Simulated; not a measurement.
# Se4HgIn2, r2SCAN: a self-consistent calculation at fixed positions

Program: an electronic-structure code (development build), plane waves with its own PAW datasets. The cell matches entry 1537377 of the Crystallography Open Database, at 1.018 times its volume per atom.

## Input

Lengths are in Å, energies in eV and positions fractional. Keys for the starting density, mixing and convergence are left out.

```yaml
crystal:
  lattice:
    - [0.0, 5.799234, 0.0]
    - [5.799234, 0.0, 0.0]
    - [2.899617, 2.899617, -5.936065]
  atoms:
    - { symbol: Se, position: [0.367, 0.407, 0.726] }
    - { symbol: Se, position: [0.593, 0.093, 0.274] }
    - { symbol: Se, position: [0.907, 0.867, 0.726] }
    - { symbol: Se, position: [0.133, 0.633, 0.274] }
    - { symbol: Hg, position: [0.0, 0.0, 0.0] }
    - { symbol: In, position: [0.75, 0.25, 0.5] }
    - { symbol: In, position: [0.5, 0.5, 0.0] }
kpoints:
  mp_grid: { grid: [4, 4, 3], shift: [0.5, 0.5, 0.5] }
magnetization:
  spin_polarized: false
scf:
  occupations: { method: fermi_dirac }
  lower_state_search: "off"
hamiltonian:
  pseudopotentials: { kind: paw }
  xc: r2scan
basis:
  ecutwfc: 500
```

## Result

- Free energy: -46968.0654 eV per cell, -6709.7236 eV per atom (its zero depends on the PAW datasets)
- Energy extrapolated to zero smearing: -46968.0653 eV per cell
- Valence electrons: 110
- k-points at the start of the run: 24
- Spin: not polarised

Electrons near each atom are the smooth valence density's integral over a sphere (radii in Å: Se 1.40, Hg 1.40, In 1.40). The spheres may overlap, only waves up to 11 Å⁻¹ are summed, and the values aren't ionic charges.

| Atom | Electrons |
|---|---|
| Se 1 | 15.06 |
| Se 2 | 15.06 |
| Se 3 | 15.06 |
| Se 4 | 15.06 |
| Hg 5 | 18.66 |
| In 6 | 11.49 |
| In 7 | 11.44 |

Long-wave Fourier components of the smooth valence density, as its integral over the cell times exp(-iG·r), in electrons:

| h k l | d, Å | Re | Im |
|---|---|---|---|
| 0 0 1 | 5.936 | 8.81 | 0.00 |
| 0 1 0 | 5.211 | 6.39 | -5.10 |
| 0 1 1 | 5.211 | 6.39 | 5.10 |
| 1 0 0 | 5.211 | 6.39 | 5.10 |
| 1 0 1 | 5.211 | 6.39 | -5.10 |
| 1 1 1 | 4.101 | 14.4 | 0.00 |
| 1 -1 0 | 4.101 | 14.4 | 0.00 |
| 1 1 0 | 3.374 | 30.3 | 45.6 |
| 1 1 2 | 3.374 | 30.3 | -45.6 |
| 1 -1 1 | 3.374 | 30.3 | 45.6 |
| 1 -1 -1 | 3.374 | 30.3 | -45.6 |
| 0 1 2 | 3.269 | 5.34 | -11.0 |
| 0 1 -1 | 3.269 | 5.34 | 11.0 |
| 1 0 2 | 3.269 | 5.34 | 11.0 |

This state isn't known to be the ground state.
